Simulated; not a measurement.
# Zr2Mo, PBE: a self-consistent calculation at fixed positions

Program: an electronic-structure code (development build), plane waves with its own PAW datasets. The cell is a known structure type with other elements put in, at an estimated volume. It was generated, and needn't be a real material.

## Input

Lengths are in Å, energies in eV and positions fractional. Keys for the starting density, mixing and convergence are left out.

```yaml
crystal:
  lattice:
    - [0.0, 3.20268241, 0.0]
    - [3.20268241, 0.0, 0.0]
    - [1.6013412, 1.6013412, -4.59515249]
  atoms:
    - { symbol: Zr, position: [0.328, 0.328, 0.344] }
    - { symbol: Zr, position: [0.672, 0.672, 0.656] }
    - { symbol: Mo, position: [0.0, 0.0, 0.0], spin: 2, spin_axis: [1.0, 0.0, 0.0] }
kpoints:
  mp_grid: { grid: [6, 6, 4], shift: [0.0, 0.0, 0.5] }
magnetization:
  noncollinear: true
  spin_orbit: false
  spin_spiral: { q: [0.0, 0.0, 0.5] }
scf:
  occupations: { method: fermi_dirac }
hamiltonian:
  pseudopotentials: { kind: paw }
  xc: pbe
basis:
  ecutwfc: 420
```

## Result

- Free energy: -13321.8197 eV per cell, -4440.6066 eV per atom (its zero depends on the PAW datasets)
- Energy extrapolated to zero smearing: -13321.7585 eV per cell
- Valence electrons: 38
- k-points at the start of the run: 42
- Spin: spinor wavefunctions, with every site's spin moment under 0.01 μB

Electrons near each atom are the smooth valence density's integral over a sphere (radii in Å: Zr 1.40, Mo 1.40). The spheres may overlap, only waves up to 11 Å⁻¹ are summed, and the values aren't ionic charges.

| Atom | Electrons |
|---|---|
| Zr 1 | 10.83 |
| Zr 2 | 10.83 |
| Mo 3 | 13.05 |

Long-wave Fourier components of the smooth valence density, as its integral over the cell times exp(-iG·r), in electrons:

| h k l | d, Å | Re | Im |
|---|---|---|---|
| 0 0 1 | 4.595 | 1.04 | 0.00 |
| 0 1 0 | 3.024 | 2.12 | 0.00 |
| 0 1 1 | 3.024 | 2.12 | 0.00 |
| 1 0 0 | 3.024 | 2.12 | 0.00 |
| 1 0 1 | 3.024 | 2.12 | 0.00 |
| 0 0 2 | 2.298 | 2.29 | 0.00 |
| 1 1 1 | 2.265 | 13.4 | 0.00 |
| 1 -1 0 | 2.265 | 13.4 | 0.00 |
| 0 1 2 | 2.214 | 12.8 | 0.00 |
| 0 1 -1 | 2.214 | 12.8 | 0.00 |
| 1 0 2 | 2.214 | 12.8 | 0.00 |
| 1 0 -1 | 2.214 | 12.8 | 0.00 |
| 1 1 0 | 2.031 | 0.82 | 0.00 |
| 1 1 2 | 2.031 | 0.82 | 0.00 |

This state isn't known to be the ground state.
